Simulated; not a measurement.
# Li2P2S6, a composed functional: a self-consistent calculation at fixed positions

Program: an electronic-structure code (development build), plane waves with its own PAW datasets. The cell is a known structure type with other elements put in, at an estimated volume, with no exact symmetry. It was generated, and needn't be a real material.

## Input

Lengths are in Å, energies in eV and positions fractional. Keys for the starting density, mixing and convergence are left out.

```yaml
crystal:
  lattice:
    - [5.3881809, 3.39583392, -0.1183916]
    - [5.35332758, -3.34054393, -0.02509894]
    - [3.7365565, 0.08954447, -5.27055021]
  atoms:
    - { symbol: Li, position: [0.258845, 0.740736, 0.002544] }
    - { symbol: Li, position: [0.740392, 0.293639, 0.992586] }
    - { symbol: P, position: [0.104733, 0.190249, 0.408038] }
    - { symbol: P, position: [0.836021, 0.841046, 0.590732] }
    - { symbol: S, position: [0.760145, 0.201839, 0.517745] }
    - { symbol: S, position: [0.208591, 0.751183, 0.514044] }
    - { symbol: S, position: [0.180952, 0.234474, 0.63703] }
    - { symbol: S, position: [0.820921, 0.771463, 0.320935] }
    - { symbol: S, position: [0.338809, 0.320075, 0.078224] }
    - { symbol: S, position: [0.665327, 0.702188, 0.945893] }
kpoints:
  mp_grid: { grid: [4, 4, 4], shift: [0.5, 0.5, 0.5] }
magnetization:
  spin_polarized: false
scf:
  occupations: { method: fermi_dirac }
  lower_state_search: "off"
hamiltonian:
  pseudopotentials: { kind: paw }
  xc: { exchange: slater, correlation: lda }
basis:
  ecutwfc: 420
```

## Result

- Free energy: -7076.2822 eV per cell, -707.6282 eV per atom (its zero depends on the PAW datasets)
- Energy extrapolated to zero smearing: -7076.2819 eV per cell
- Valence electrons: 52
- k-points at the start of the run: 32
- Spin: not polarised

Electrons near each atom are the smooth valence density's integral over a sphere (radii in Å: Li 1.40, P 1.39, S 1.32). The spheres may overlap, only waves up to 11 Å⁻¹ are summed, and the values aren't ionic charges.

| Atom | Electrons |
|---|---|
| Li 1 | 2.86 |
| Li 2 | 2.88 |
| P 3 | 6.01 |
| P 4 | 6.10 |
| S 5 | 5.86 |
| S 6 | 5.45 |
| S 7 | 5.53 |
| S 8 | 5.40 |
| S 9 | 5.65 |
| S 10 | 5.66 |

Long-wave Fourier components of the smooth valence density, as its integral over the cell times exp(-iG·r), in electrons:

| h k l | d, Å | Re | Im |
|---|---|---|---|
| 0 1 0 | 5.340 | 1.51 | 0.30 |
| 1 0 0 | 5.301 | 4.88 | 0.90 |
| 0 0 1 | 5.219 | -6.56 | -0.37 |
| 1 1 1 | 5.144 | 0.61 | -0.60 |
| 1 0 1 | 4.728 | -10.5 | 0.16 |
| 0 1 1 | 4.597 | -6.59 | 2.04 |
| 1 1 0 | 4.340 | -1.91 | 1.93 |
| 1 -1 0 | 3.367 | 6.36 | 1.44 |
| 1 1 2 | 3.229 | 12.4 | -0.38 |
| 0 1 -1 | 3.223 | -6.22 | 0.61 |
| 2 1 1 | 3.171 | 6.72 | -0.60 |
| 1 0 -1 | 3.164 | -7.79 | 0.34 |
| 1 2 1 | 3.147 | 4.99 | -1.46 |
| 1 -1 1 | 2.865 | -0.80 | -2.19 |

This state isn't known to be the ground state.
